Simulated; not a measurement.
# O6TaYBa2, PBE: a self-consistent calculation at fixed positions

Program: an electronic-structure code (development build), plane waves with its own PAW datasets. The cell is strained, with displaced atoms. It was generated, and needn't be a real material.

## Input

Lengths are in Å, energies in eV and positions fractional. Keys for the starting density, mixing and convergence are left out.

```yaml
crystal:
  lattice:
    - [0.00104, 5.828219, -0.001339]
    - [5.830448, 0.00104, 0.001234]
    - [2.914869, 2.915579, -4.133814]
  atoms:
    - { symbol: O, position: [0.244081, 0.221036, 0.024575] }
    - { symbol: O, position: [0.208618, 0.71783, 0.023082] }
    - { symbol: O, position: [0.740652, 0.736326, 0.976901] }
    - { symbol: O, position: [0.711172, 0.231502, 0.025053] }
    - { symbol: Ta, position: [0.50323, 0.517491, 0.974932] }
    - { symbol: O, position: [0.248808, 0.20234, 0.519754] }
    - { symbol: O, position: [0.758383, 0.714031, 0.541009] }
    - { symbol: "Y", position: [0.995171, 0.982578, 0.007263] }
    - { symbol: Ba, position: [0.782946, 0.263992, 0.482103] }
    - { symbol: Ba, position: [0.240833, 0.709994, 0.493471] }
kpoints:
  mp_grid: { grid: [4, 4, 4], shift: [0.0, 0.0, 0.0] }
magnetization:
  spin_polarized: false
scf:
  occupations: { method: fermi_dirac }
  lower_state_search: "off"
hamiltonian:
  pseudopotentials: { kind: paw }
  xc: pbe
basis:
  ecutwfc: 420
```

## Result

- Free energy: -29098.9812 eV per cell, -2909.8981 eV per atom (its zero depends on the PAW datasets)
- Energy extrapolated to zero smearing: -29098.9812 eV per cell
- Valence electrons: 80
- k-points at the start of the run: 36
- Spin: not polarised

Electrons near each atom are the smooth valence density's integral over a sphere (radii in Å: O 0.95, Ta 1.40, Y 1.40, Ba 1.40). The spheres may overlap, only waves up to 11 Å⁻¹ are summed, and the values aren't ionic charges.

| Atom | Electrons |
|---|---|
| O 1 | 5.74 |
| O 2 | 5.80 |
| O 3 | 5.80 |
| O 4 | 5.72 |
| Ta 5 | 12.03 |
| O 6 | 5.72 |
| O 7 | 5.86 |
| Y 8 | 9.75 |
| Ba 9 | 7.43 |
| Ba 10 | 7.41 |

Long-wave Fourier components of the smooth valence density, as the integral over the cell of the density times exp(-iG·r), in electrons:

| h k l | d, Å | Re | Im |
|---|---|---|---|
| 0 1 0 | 4.766 | -3.12 | 1.58 |
| 1 0 1 | 4.765 | -5.28 | -1.14 |
| 0 1 1 | 4.764 | -2.67 | 0.10 |
| 1 0 0 | 4.763 | 0.42 | 0.22 |
| 0 0 1 | 4.134 | 15.4 | 0.55 |
| 1 1 1 | 4.123 | 15.6 | 1.40 |
| 1 -1 0 | 4.121 | 15.0 | -3.00 |
| 1 -1 1 | 2.920 | 9.55 | 4.24 |
| 1 1 2 | 2.919 | 9.28 | 3.14 |
| 1 1 0 | 2.919 | 8.28 | -0.24 |
| 1 -1 -1 | 2.918 | 9.06 | -4.17 |
| 0 2 1 | 2.915 | 8.31 | 1.07 |
| 2 0 1 | 2.914 | 9.15 | -5.67 |
| 0 1 -1 | 2.492 | 1.64 | 2.32 |

This state isn't known to be the ground state.
